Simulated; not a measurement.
# C2N2Br2H10, r2SCAN: a self-consistent calculation at fixed positions

Program: an electronic-structure code (development build), plane waves with its own PAW datasets. The cell is strained, with displaced atoms. It was generated, and needn't be a real material.

## Input

Lengths are in Å, energies in eV and positions fractional. Keys for the starting density, mixing and convergence are left out.

```yaml
crystal:
  lattice:
    - [0.115578, 4.6477, -0.032179]
    - [7.245617, -2.139986, -0.217166]
    - [1.057195, 0.05487, -4.780372]
  atoms:
    - { symbol: C, position: [0.461569, 0.946975, 0.650966] }
    - { symbol: C, position: [0.528563, 0.055381, 0.352381] }
    - { symbol: "N", position: [0.367013, 0.752198, 0.646048] }
    - { symbol: "N", position: [0.617432, 0.247087, 0.371268] }
    - { symbol: Br, position: [0.156228, 0.307091, 0.829281] }
    - { symbol: Br, position: [0.843623, 0.696871, 0.159588] }
    - { symbol: H, position: [0.660199, 0.966186, 0.745771] }
    - { symbol: H, position: [0.687587, 0.034797, 0.236128] }
    - { symbol: H, position: [0.35469, 0.031746, 0.241928] }
    - { symbol: H, position: [0.319045, 0.963124, 0.758973] }
    - { symbol: H, position: [0.340327, 0.674351, 0.843389] }
    - { symbol: H, position: [0.66324, 0.323172, 0.158664] }
    - { symbol: H, position: [0.521226, 0.711848, 0.531895] }
    - { symbol: H, position: [0.806248, 0.284258, 0.474183] }
    - { symbol: H, position: [0.465777, 0.291131, 0.473353] }
    - { symbol: H, position: [0.189984, 0.716955, 0.523245] }
kpoints:
  mp_grid: { grid: [4, 3, 4], shift: [0.5, 0.5, 0.5] }
magnetization:
  spin_polarized: false
scf:
  occupations: { method: fermi_dirac }
  lower_state_search: "off"
hamiltonian:
  pseudopotentials: { kind: paw }
  xc: r2scan
basis:
  ecutwfc: 500
```

## Result

- Free energy: -7022.2145 eV per cell, -438.8884 eV per atom (its zero depends on the PAW datasets)
- Energy extrapolated to zero smearing: -7022.2145 eV per cell
- Valence electrons: 42
- k-points at the start of the run: 24
- Spin: not polarised

Electrons near each atom are the smooth valence density's integral over a sphere (radii in Å: C 1.06, N 1.02, Br 1.40, H 0.66). The spheres may overlap, only waves up to 11 Å⁻¹ are summed, and the values aren't ionic charges.

| Atom | Electrons |
|---|---|
| C 1 | 5.19 |
| C 2 | 5.14 |
| N 3 | 5.75 |
| N 4 | 5.74 |
| Br 5 | 6.13 |
| Br 6 | 6.12 |
| H 7 | 0.96 |
| H 8 | 1.03 |
| H 9 | 1.04 |
| H 10 | 1.19 |
| H 11 | 0.99 |
| H 12 | 0.88 |
| H 13 | 0.90 |
| H 14 | 0.92 |
| H 15 | 0.95 |
| H 16 | 0.89 |

Long-wave Fourier components of the smooth valence density, as its integral over the cell times exp(-iG·r), in electrons:

| h k l | d, Å | Re | Im |
|---|---|---|---|
| 0 1 0 | 7.075 | 4.71 | 0.03 |
| 0 0 1 | 4.744 | -6.06 | 0.54 |
| 0 1 1 | 4.484 | -7.11 | 0.54 |
| 1 0 0 | 4.473 | -9.75 | -0.46 |
| 1 -1 0 | 4.353 | -9.45 | -0.36 |
| 0 1 -1 | 3.556 | -1.07 | 0.66 |
| 0 2 0 | 3.538 | -9.35 | 0.10 |
| 1 0 1 | 3.409 | 20.0 | 0.29 |
| 1 1 0 | 3.388 | -5.37 | 0.28 |
| 1 -1 -1 | 3.317 | 19.1 | 0.68 |
| 0 2 1 | 3.245 | -5.07 | -0.25 |
| 1 -2 0 | 3.236 | -5.20 | -0.07 |
| 1 0 -1 | 3.119 | -1.99 | 0.14 |
| 1 -1 1 | 3.108 | -1.34 | -0.04 |

This state isn't known to be the ground state.
